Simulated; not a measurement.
# Tl2Cl6MnW, PBE: a self-consistent calculation at fixed positions

Program: an electronic-structure code (development build), plane waves with its own PAW datasets. The cell is a known structure type with other elements put in, at an estimated volume. It was generated, and needn't be a real material.

## Input

Lengths are in Å, energies in eV and positions fractional. Keys for the starting density, mixing and convergence are left out.

```yaml
crystal:
  lattice:
    - [0.0, 4.8024, 4.8024]
    - [4.8024, 0.0, 4.8024]
    - [4.8024, 4.8024, 0.0]
  atoms:
    - { symbol: Tl, position: [0.25, 0.25, 0.25] }
    - { symbol: Tl, position: [0.75, 0.75, 0.75] }
    - { symbol: Cl, position: [0.75, 0.25, 0.25] }
    - { symbol: Cl, position: [0.25, 0.75, 0.25] }
    - { symbol: Cl, position: [0.25, 0.75, 0.75] }
    - { symbol: Cl, position: [0.75, 0.25, 0.75] }
    - { symbol: Cl, position: [0.25, 0.25, 0.75] }
    - { symbol: Cl, position: [0.75, 0.75, 0.25] }
    - { symbol: Mn, position: [0.0, 0.0, 0.0] }
    - { symbol: W, position: [0.5, 0.5, 0.5] }
kpoints:
  mp_grid: { grid: [3, 3, 3], shift: [0.0, 0.0, 0.0] }
magnetization:
  spin_polarized: false
scf:
  occupations: { method: fermi_dirac, width: 0.0196 }
  lower_state_search: "off"
hamiltonian:
  pseudopotentials: { kind: paw }
  xc: pbe
basis:
  ecutwfc: 420
```

## Result

- Free energy: -43652.3894 eV per cell, -4365.2389 eV per atom (its zero depends on the PAW datasets)
- Energy extrapolated to zero smearing: -43652.3669 eV per cell
- Valence electrons: 97
- k-points at the start of the run: 4
- Spin: not polarised

Electrons near each atom are the smooth valence density's integral over a sphere (radii in Å: Tl 1.40, Cl 1.28, Mn 1.40, W 1.40). The spheres may overlap, only waves up to 11 Å⁻¹ are summed, and the values aren't ionic charges.

| Atom | Electrons |
|---|---|
| Tl 1 | 11.11 |
| Tl 2 | 11.11 |
| Cl 3 | 6.32 |
| Cl 4 | 6.32 |
| Cl 5 | 6.32 |
| Cl 6 | 6.32 |
| Cl 7 | 6.32 |
| Cl 8 | 6.32 |
| Mn 9 | 14.47 |
| W 10 | 12.52 |

Long-wave Fourier components of the smooth valence density, as its integral over the cell times exp(-iG·r), in electrons:

| h k l | d, Å | Re | Im |
|---|---|---|---|
| 0 0 1 | 5.545 | 1.95 | 0.00 |
| 0 1 0 | 5.545 | 1.95 | 0.00 |
| 1 0 0 | 5.545 | 1.95 | 0.00 |
| 1 1 1 | 5.545 | 1.95 | 0.00 |
| 0 1 1 | 4.802 | 14.4 | 0.00 |
| 1 0 1 | 4.802 | 14.4 | 0.00 |
| 1 1 0 | 4.802 | 14.4 | 0.00 |
| 0 1 -1 | 3.396 | 26.7 | 0.00 |
| 1 0 -1 | 3.396 | 26.7 | 0.00 |
| 1 1 2 | 3.396 | 26.7 | 0.00 |
| 1 2 1 | 3.396 | 26.7 | 0.00 |
| 1 -1 0 | 3.396 | 26.7 | 0.00 |
| 2 1 1 | 3.396 | 26.7 | 0.00 |
| 0 1 2 | 2.896 | 3.17 | 0.00 |

This state isn't known to be the ground state.
